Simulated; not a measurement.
# Se8Ni4Ce4, r2SCAN: a self-consistent calculation at fixed positions

Program: an electronic-structure code (development build), plane waves with its own PAW datasets. The cell is a known structure type with other elements put in, at an estimated volume. It was generated, and needn't be a real material.

## Input

Lengths are in Å, energies in eV and positions fractional. Keys for the starting density, mixing and convergence are left out.

```yaml
crystal:
  lattice:
    - [6.746999, 0.0, 0.0]
    - [0.0, 7.513282, 0.0]
    - [-0.919649, 0.0, 7.088639]
  atoms:
    - { symbol: Se, position: [0.58427, 0.27451, 0.0001] }
    - { symbol: Se, position: [0.41573, 0.77451, 0.4999] }
    - { symbol: Se, position: [0.41573, 0.72549, 0.9999] }
    - { symbol: Se, position: [0.58427, 0.22549, 0.5001] }
    - { symbol: Se, position: [0.09708, 0.38993, 0.27863] }
    - { symbol: Se, position: [0.90292, 0.88993, 0.22137] }
    - { symbol: Se, position: [0.90292, 0.61007, 0.72137] }
    - { symbol: Se, position: [0.09708, 0.11007, 0.77863] }
    - { symbol: Ni, position: [0.0717, 0.6618, 0.0515] }
    - { symbol: Ni, position: [0.9283, 0.1618, 0.4485] }
    - { symbol: Ni, position: [0.9283, 0.3382, 0.9485] }
    - { symbol: Ni, position: [0.0717, 0.8382, 0.5515] }
    - { symbol: Ce, position: [0.30802, 0.04914, 0.1993] }
    - { symbol: Ce, position: [0.69198, 0.54914, 0.3007] }
    - { symbol: Ce, position: [0.69198, 0.95086, 0.8007] }
    - { symbol: Ce, position: [0.30802, 0.45086, 0.6993] }
kpoints:
  mp_grid: { grid: [3, 3, 3], shift: [0.0, 0.0, 0.0] }
magnetization:
  spin_polarized: false
scf:
  occupations: { method: cold, width: 0.1374 }
  lower_state_search: standard
hamiltonian:
  pseudopotentials: { kind: paw }
  xc: r2scan
basis:
  ecutwfc: 500
```

## Result

- Free energy: -93585.6714 eV per cell, -5849.1045 eV per atom (its zero depends on the PAW datasets)
- Energy extrapolated to zero smearing: -93585.6857 eV per cell
- Valence electrons: 248
- k-points at the start of the run: 10
- Spin: not polarised

Electrons near each atom are the smooth valence density's integral over a sphere (radii in Å: Se 1.40, Ni 1.38, Ce 1.40). The spheres may overlap, only waves up to 11 Å⁻¹ are summed, and the values aren't ionic charges.

| Atom | Electrons |
|---|---|
| Se 1 | 15.19 |
| Se 2 | 15.19 |
| Se 3 | 15.19 |
| Se 4 | 15.19 |
| Se 5 | 15.14 |
| Se 6 | 15.14 |
| Se 7 | 15.14 |
| Se 8 | 15.14 |
| Ni 9 | 17.51 |
| Ni 10 | 17.51 |
| Ni 11 | 17.51 |
| Ni 12 | 17.51 |
| Ce 13 | 9.23 |
| Ce 14 | 9.23 |
| Ce 15 | 9.23 |
| Ce 16 | 9.23 |

Long-wave Fourier components of the smooth valence density, as its integral over the cell times exp(-iG·r), in electrons:

| h k l | d, Å | Re | Im |
|---|---|---|---|
| 1 0 0 | 6.691 | 44.7 | 0.00 |
| 0 1 1 | 5.156 | -23.4 | 0.00 |
| 0 1 -1 | 5.156 | -23.4 | 0.00 |
| 1 1 0 | 4.997 | 22.1 | 0.00 |
| 1 -1 0 | 4.997 | -22.1 | 0.00 |
| 1 1 -1 | 4.282 | -21.2 | 0.00 |
| 1 -1 -1 | 4.282 | -21.2 | 0.00 |
| 1 1 1 | 3.911 | -13.2 | 0.00 |
| 1 -1 1 | 3.911 | -13.2 | 0.00 |
| 0 2 0 | 3.757 | -44.6 | 0.00 |
| 0 0 2 | 3.544 | 31.3 | 0.00 |
| 2 0 0 | 3.345 | 58.4 | 0.00 |
| 0 2 1 | 3.319 | 17.0 | 0.00 |
| 0 2 -1 | 3.319 | -17.0 | 0.00 |

This state isn't known to be the ground state.
